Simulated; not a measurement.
# K3GaF6, r2SCAN: a self-consistent calculation at fixed positions

Program: an electronic-structure code (development build), plane waves with its own PAW datasets. The cell matches entry 2108655 of the Crystallography Open Database, at 1.004 times its volume per atom.

## Input

Lengths are in Å, energies in eV and positions fractional. Keys for the starting density, mixing and convergence are left out.

```yaml
crystal:
  lattice:
    - [0.0, 4.33798612, 4.33798612]
    - [4.33798612, 0.0, 4.33798612]
    - [4.33798612, 4.33798612, 0.0]
  atoms:
    - { symbol: K, position: [0.25, 0.25, 0.25] }
    - { symbol: K, position: [0.75, 0.75, 0.75] }
    - { symbol: K, position: [0.0, 0.0, 0.0] }
    - { symbol: Ga, position: [0.5, 0.5, 0.5] }
    - { symbol: F, position: [0.7098, 0.2902, 0.2902] }
    - { symbol: F, position: [0.2902, 0.7098, 0.2902] }
    - { symbol: F, position: [0.2902, 0.7098, 0.7098] }
    - { symbol: F, position: [0.7098, 0.2902, 0.7098] }
    - { symbol: F, position: [0.2902, 0.2902, 0.7098] }
    - { symbol: F, position: [0.7098, 0.7098, 0.2902] }
kpoints:
  mp_grid: { grid: [4, 4, 4], shift: [0.0, 0.0, 0.0] }
magnetization:
  spin_polarized: false
scf:
  occupations: { method: fermi_dirac }
  lower_state_search: "off"
hamiltonian:
  pseudopotentials: { kind: paw }
  xc: r2scan
basis:
  ecutwfc: 500
```

## Result

- Free energy: -13288.8798 eV per cell, -1328.8880 eV per atom (its zero depends on the PAW datasets)
- Energy extrapolated to zero smearing: -13288.8798 eV per cell
- Valence electrons: 82
- k-points at the start of the run: 8
- Spin: not polarised

Electrons near each atom are the smooth valence density's integral over a sphere (radii in Å: K 1.40, Ga 1.40, F 0.96). The spheres may overlap, only waves up to 11 Å⁻¹ are summed, and the values aren't ionic charges.

| Atom | Electrons |
|---|---|
| K 1 | 7.80 |
| K 2 | 7.80 |
| K 3 | 7.91 |
| Ga 4 | 14.32 |
| F 5 | 6.79 |
| F 6 | 6.79 |
| F 7 | 6.79 |
| F 8 | 6.79 |
| F 9 | 6.79 |
| F 10 | 6.79 |

Long-wave Fourier components of the smooth valence density, as its integral over the cell times exp(-iG·r), in electrons:

| h k l | d, Å | Re | Im |
|---|---|---|---|
| 0 0 1 | 5.009 | -13.7 | 0.00 |
| 0 1 0 | 5.009 | -13.7 | 0.00 |
| 1 0 0 | 5.009 | -13.7 | 0.00 |
| 1 1 1 | 5.009 | -13.7 | 0.00 |
| 0 1 1 | 4.338 | 18.3 | 0.00 |
| 1 0 1 | 4.338 | 18.3 | 0.00 |
| 1 1 0 | 4.338 | 18.3 | 0.00 |
| 0 1 -1 | 3.067 | 16.0 | 0.00 |
| 1 0 -1 | 3.067 | 16.0 | 0.00 |
| 1 1 2 | 3.067 | 16.0 | 0.00 |
| 1 2 1 | 3.067 | 16.0 | 0.00 |
| 1 -1 0 | 3.067 | 16.0 | 0.00 |
| 2 1 1 | 3.067 | 16.0 | 0.00 |
| 0 1 2 | 2.616 | -1.98 | 0.00 |

This state isn't known to be the ground state.
